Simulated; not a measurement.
# Tl3Y3Mg3, PBE0: a self-consistent calculation at fixed positions

Program: an electronic-structure code (development build), plane waves with its own PAW datasets. The cell is strained, with displaced atoms. It was generated, and needn't be a real material.

## Input

Lengths are in Å, energies in eV and positions fractional. Keys for the starting density, mixing and convergence are left out.

```yaml
crystal:
  lattice:
    - [3.596883, 6.553972, -0.017598]
    - [-3.654584, 6.587285, 0.077948]
    - [-0.058543, 0.021349, 4.592762]
  atoms:
    - { symbol: Tl, position: [0.3548, 0.339588, 0.508855] }
    - { symbol: Tl, position: [0.66605, 0.671547, 0.521902] }
    - { symbol: "Y", position: [0.55034, 0.407819, 0.998122] }
    - { symbol: "Y", position: [0.470036, 0.996473, 0.001753] }
    - { symbol: "Y", position: [0.990685, 0.564185, 0.99338] }
    - { symbol: Tl, position: [0.01155, 0.992756, 0.988864] }
    - { symbol: Mg, position: [0.240718, 0.766076, 0.481993] }
    - { symbol: Mg, position: [0.769705, 0.008776, 0.523767] }
    - { symbol: Mg, position: [0.005773, 0.241951, 0.516792] }
kpoints:
  mp_grid: { grid: [2, 2, 2], shift: [0, 0, 0] }
magnetization:
  spin_polarized: false
scf:
  occupations: { method: fermi_dirac, width: 0.1178 }
hamiltonian:
  pseudopotentials: { kind: paw }
  xc: pbe0
basis:
  ecutwfc: 420
```

## Result

The hybrid ran on the mesh above. Its free energy and density were then corrected to a 3×3×4 mesh, by adding the change that a PBE run showed between the two meshes.

- Free energy: -51662.2334 eV per cell, -5740.2482 eV per atom (its zero depends on the PAW datasets)
- Valence electrons: 102
- k-points at the start of the run: 8
- Spin: not polarised

Electrons near each atom are the smooth valence density's integral over a sphere (radii in Å: Tl 1.40, Y 1.40, Mg 1.40). The spheres may overlap, only waves up to 11 Å⁻¹ are summed, and the values aren't ionic charges.

| Atom | Electrons |
|---|---|
| Tl 1 | 11.64 |
| Tl 2 | 11.56 |
| Y 3 | 8.83 |
| Y 4 | 8.79 |
| Y 5 | 8.76 |
| Tl 6 | 11.52 |
| Mg 7 | 9.03 |
| Mg 8 | 9.07 |
| Mg 9 | 8.96 |

Long-wave Fourier components of the smooth valence density, as the integral over the cell of the density times exp(-iG·r), in electrons:

| h k l | d, Å | Re | Im |
|---|---|---|---|
| 1 1 0 | 6.570 | 3.62 | 3.68 |
| 0 1 0 | 6.371 | 3.44 | -0.81 |
| 1 0 0 | 6.324 | 0.88 | 1.28 |
| 0 0 1 | 4.591 | -11.8 | 4.09 |
| 1 1 1 | 3.780 | 0.64 | 1.05 |
| 0 1 1 | 3.774 | 4.43 | 0.23 |
| 1 2 0 | 3.764 | 15.0 | 1.87 |
| 1 0 -1 | 3.748 | 5.47 | -0.54 |
| 1 1 -1 | 3.748 | 0.45 | 2.95 |
| 2 1 0 | 3.734 | 11.1 | -12.2 |
| 1 0 1 | 3.684 | 0.05 | 1.24 |
| 0 1 -1 | 3.678 | 2.18 | -0.78 |
| 1 -1 0 | 3.625 | 10.7 | 3.85 |
| 2 2 0 | 3.285 | 5.86 | 4.82 |

This state isn't known to be the ground state.
